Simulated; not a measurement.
# MnTaBa2O6, PBE +U: a self-consistent calculation at fixed positions

Program: an electronic-structure code (development build), plane waves with its own PAW datasets. The cell is a known structure type with other elements put in, at an estimated volume. It was generated, and needn't be a real material.

## Input

Lengths are in Å, energies in eV and positions fractional. Keys for the starting density, mixing and convergence are left out.

```yaml
crystal:
  lattice:
    - [0.0, 4.02901391, 4.02901391]
    - [4.02901391, 0.0, 4.02901391]
    - [4.02901391, 4.02901391, 0.0]
  atoms:
    - { symbol: Mn, position: [0.0, 0.0, 0.0], spin: 4.0 }
    - { symbol: Ta, position: [0.5, 0.5, 0.5] }
    - { symbol: Ba, position: [0.25, 0.25, 0.25] }
    - { symbol: Ba, position: [0.75, 0.75, 0.75] }
    - { symbol: O, position: [0.746958691, 0.253041309, 0.253041309] }
    - { symbol: O, position: [0.253041309, 0.746958691, 0.746958691] }
    - { symbol: O, position: [0.253041309, 0.746958691, 0.253041309] }
    - { symbol: O, position: [0.746958691, 0.253041309, 0.746958691] }
    - { symbol: O, position: [0.253041309, 0.253041309, 0.746958691] }
    - { symbol: O, position: [0.746958691, 0.746958691, 0.253041309] }
kpoints:
  mp_grid: { grid: [4, 4, 4], shift: [0.0, 0.0, 0.0] }
magnetization:
  spin_polarized: true
scf:
  occupations: { method: fermi_dirac }
hamiltonian:
  pseudopotentials: { kind: paw }
  xc: pbe
  hubbard:
    projectors: all-electron-ortho-atomic
    sites: [{ species: Mn, l: d, u_eff: 2.2 }]
basis:
  ecutwfc: 420
```

## Result

- Free energy: -29145.5060 eV per cell, -2914.5506 eV per atom (its zero depends on the PAW datasets)
- Energy extrapolated to zero smearing: -29145.4639 eV per cell
- Valence electrons: 84
- k-points at the start of the run: 8
- Spin: collinear
- Total spin moment of the cell: about 4.0 μB

Electrons near each atom are the smooth valence density's integral over a sphere (radii in Å: Mn 1.40, Ta 1.40, Ba 1.40, O 0.95). The spheres may overlap, only waves up to 11 Å⁻¹ are summed, and the values aren't ionic charges. The spin moments are the program's own, from other spheres that don't overlap.

| Atom | Electrons | Spin moment, μB |
|---|---|---|
| Mn 1 | 14.70 | 3.47 |
| Ta 2 | 11.95 | 0.03 |
| Ba 3 | 7.44 | 0.00 |
| Ba 4 | 7.44 | 0.00 |
| O 5 | 5.74 | 0.00 |
| O 6 | 5.74 | 0.00 |
| O 7 | 5.74 | 0.00 |
| O 8 | 5.74 | 0.00 |
| O 9 | 5.74 | 0.00 |
| O 10 | 5.74 | 0.00 |

Eigenvalues of the Hubbard occupation matrices (spin up; spin down):

- Mn 1 3d: 0.75 0.75 0.99 0.99 0.99; 0.08 0.08 0.08 0.19 0.19

Long-wave Fourier components of the smooth valence density, as its integral over the cell times exp(-iG·r), in electrons:

| h k l | d, Å | Re | Im |
|---|---|---|---|
| 0 0 1 | 4.652 | 2.52 | 0.00 |
| 0 1 0 | 4.652 | 2.52 | 0.00 |
| 1 0 0 | 4.652 | 2.52 | 0.00 |
| 1 1 1 | 4.652 | 2.52 | 0.00 |
| 0 1 1 | 4.029 | 20.0 | 0.00 |
| 1 0 1 | 4.029 | 20.0 | 0.00 |
| 1 1 0 | 4.029 | 20.0 | 0.00 |
| 0 1 -1 | 2.849 | 13.4 | 0.00 |
| 1 0 -1 | 2.849 | 13.4 | 0.00 |
| 1 1 2 | 2.849 | 13.4 | 0.00 |
| 1 2 1 | 2.849 | 13.4 | 0.00 |
| 1 -1 0 | 2.849 | 13.4 | 0.00 |
| 2 1 1 | 2.849 | 13.4 | 0.00 |
| 0 1 2 | 2.430 | 4.16 | 0.00 |

This state isn't known to be the ground state.
